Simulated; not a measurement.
# F8TaRb3, r2SCAN: a self-consistent calculation at fixed positions

Program: an electronic-structure code (development build), plane waves with its own PAW datasets. The cell is a known structure type with other elements put in, at an estimated volume, with no exact symmetry. It was generated, and needn't be a real material.

## Input

Lengths are in Å, energies in eV and positions fractional. Keys for the starting density, mixing and convergence are left out.

```yaml
crystal:
  lattice:
    - [-3.74538511, 3.76858669, 4.30264604]
    - [3.73548873, -3.76641717, 4.2920905]
    - [3.77182847, 3.79286052, -4.30074858]
  atoms:
    - { symbol: F, position: [0.334912, 0.316207, 0.265086] }
    - { symbol: F, position: [0.641845, 0.897246, 0.966986] }
    - { symbol: F, position: [0.067372, 0.105755, 0.750252] }
    - { symbol: F, position: [0.929685, 0.645115, 0.992235] }
    - { symbol: Ta, position: [0.02762, 0.000847, 0.019462] }
    - { symbol: Rb, position: [0.493448, 0.503967, 0.979479] }
    - { symbol: F, position: [0.300108, 0.302703, 0.443025] }
    - { symbol: F, position: [0.706792, 0.147089, 0.979418] }
    - { symbol: F, position: [0.850598, 0.833444, 0.569055] }
    - { symbol: F, position: [0.136948, 0.745299, 0.981558] }
    - { symbol: Rb, position: [0.730889, 0.238541, 0.514804] }
    - { symbol: Rb, position: [0.271837, 0.77734, 0.52895] }
kpoints:
  mp_grid: { grid: [3, 3, 4], shift: [0.0, 0.5, 0.0] }
magnetization:
  spin_polarized: false
scf:
  occupations: { method: cold, width: 0.0466 }
  lower_state_search: "off"
hamiltonian:
  pseudopotentials: { kind: paw }
  xc: r2scan
basis:
  ecutwfc: 500
```

## Result

- Free energy: -26243.9355 eV per cell, -2186.9946 eV per atom (its zero depends on the PAW datasets)
- Energy extrapolated to zero smearing: -26243.9345 eV per cell
- Valence electrons: 96
- k-points at the start of the run: 19
- Spin: not polarised

Electrons near each atom are the smooth valence density's integral over a sphere (radii in Å: F 0.96, Ta 1.40, Rb 1.40). The spheres may overlap, only waves up to 11 Å⁻¹ are summed, and the values aren't ionic charges.

| Atom | Electrons |
|---|---|
| F 1 | 6.98 |
| F 2 | 6.75 |
| F 3 | 6.74 |
| F 4 | 6.87 |
| Ta 5 | 10.76 |
| Rb 6 | 7.47 |
| F 7 | 6.95 |
| F 8 | 6.73 |
| F 9 | 6.72 |
| F 10 | 6.87 |
| Rb 11 | 7.44 |
| Rb 12 | 7.44 |

Long-wave Fourier components of the smooth valence density, as its integral over the cell times exp(-iG·r), in electrons:

| h k l | d, Å | Re | Im |
|---|---|---|---|
| 1 0 0 | 5.678 | 10.1 | -1.61 |
| 0 1 -1 | 5.676 | 13.8 | 2.11 |
| 1 0 -1 | 5.660 | 15.9 | -0.45 |
| 0 1 0 | 5.648 | 13.6 | 0.06 |
| 0 0 1 | 5.346 | 16.7 | 5.60 |
| 1 -1 0 | 5.309 | 16.1 | -3.11 |
| 1 1 -1 | 4.297 | -0.74 | -4.63 |
| 1 -1 1 | 3.781 | -2.85 | -4.02 |
| 1 -1 -1 | 3.754 | 2.89 | 1.02 |
| 1 1 -2 | 3.352 | 15.6 | 22.6 |
| 1 1 0 | 3.347 | 10.4 | 18.8 |
| 2 0 -1 | 3.343 | 13.5 | -25.6 |
| 0 2 -1 | 3.337 | 12.3 | -18.6 |
| 0 1 -2 | 3.151 | -1.60 | 20.7 |

This state isn't known to be the ground state.
